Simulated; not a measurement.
# Ni2As2, PBE +U: a self-consistent calculation at fixed positions

Program: an electronic-structure code (development build), plane waves with its own PAW datasets. The cell is a known structure type with other elements put in, at an estimated volume. It was generated, and needn't be a real material.

## Input

Lengths are in Å, energies in eV and positions fractional. Keys for the starting density, mixing and convergence are left out.

```yaml
crystal:
  lattice:
    - [5.19164353, 2.59582177, 2.59582177]
    - [2.59582177, 5.19164353, 2.59582177]
    - [2.59582177, 2.59582177, 5.19164353]
  atoms:
    - { symbol: Ni, position: [0.0, 0.0, 0.0], spin: 3.0 }
    - { symbol: Ni, position: [0.5, 0.5, 0.5], spin: 3.0 }
    - { symbol: As, position: [0.25, 0.25, 0.25] }
    - { symbol: As, position: [0.75, 0.75, 0.75] }
kpoints:
  mp_grid: { grid: [6, 6, 6], shift: [0.0, 0.0, 0.0] }
magnetization:
  spin_polarized: true
scf:
  occupations: { method: fermi_dirac, width: 0.0164 }
hamiltonian:
  pseudopotentials: { kind: paw }
  xc: pbe
  hubbard:
    projectors: all-electron-ortho-atomic
    sites: [{ species: Ni, l: d, u_eff: 6.87 }]
basis:
  ecutwfc: 420
```

## Result

- Free energy: -21386.1936 eV per cell, -5346.5484 eV per atom (its zero depends on the PAW datasets)
- Energy extrapolated to zero smearing: -21386.1929 eV per cell
- Valence electrons: 66
- k-points at the start of the run: 112 (the crystal's symmetry wasn't imposed)
- Spin: collinear
- Total spin moment of the cell: about 1.4 μB

Electrons near each atom are the smooth valence density's integral over a sphere (radii in Å: Ni 1.38, As 1.40). The spheres may overlap, only waves up to 11 Å⁻¹ are summed, and the values aren't ionic charges. The spin moments are the program's own, from other spheres that don't overlap.

| Atom | Electrons | Spin moment, μB |
|---|---|---|
| Ni 1 | 17.38 | 0.92 |
| Ni 2 | 17.38 | 0.92 |
| As 3 | 13.95 | -0.14 |
| As 4 | 13.95 | -0.14 |

Long-wave Fourier components of the smooth valence density, as the integral over the cell of the density times exp(-iG·r), in electrons:

| h k l | d, Å | Re | Im |
|---|---|---|---|
| 0 1 0 | 3.131 | -0.02 | 0.00 |
| 1 0 0 | 3.131 | 0.02 | 0.00 |
| 2 2 2 | 2.997 | 7.22 | 0.00 |
| 0 1 1 | 2.997 | 7.21 | 0.00 |
| 1 0 1 | 2.997 | 7.21 | 0.00 |
| 1 1 0 | 2.997 | 7.21 | 0.00 |
| 1 1 2 | 2.596 | 43.1 | 0.00 |
| 1 2 1 | 2.596 | 43.2 | 0.00 |
| 2 1 1 | 2.596 | 43.2 | 0.00 |
| 1 2 2 | 2.382 | -0.02 | 0.00 |
| 2 1 2 | 2.382 | 0.02 | 0.00 |
| 2 3 2 | 1.998 | -0.08 | 0.00 |
| 3 2 2 | 1.998 | 0.08 | 0.00 |
| 2 3 3 | 1.835 | 32.5 | 0.00 |

This state isn't known to be the ground state.
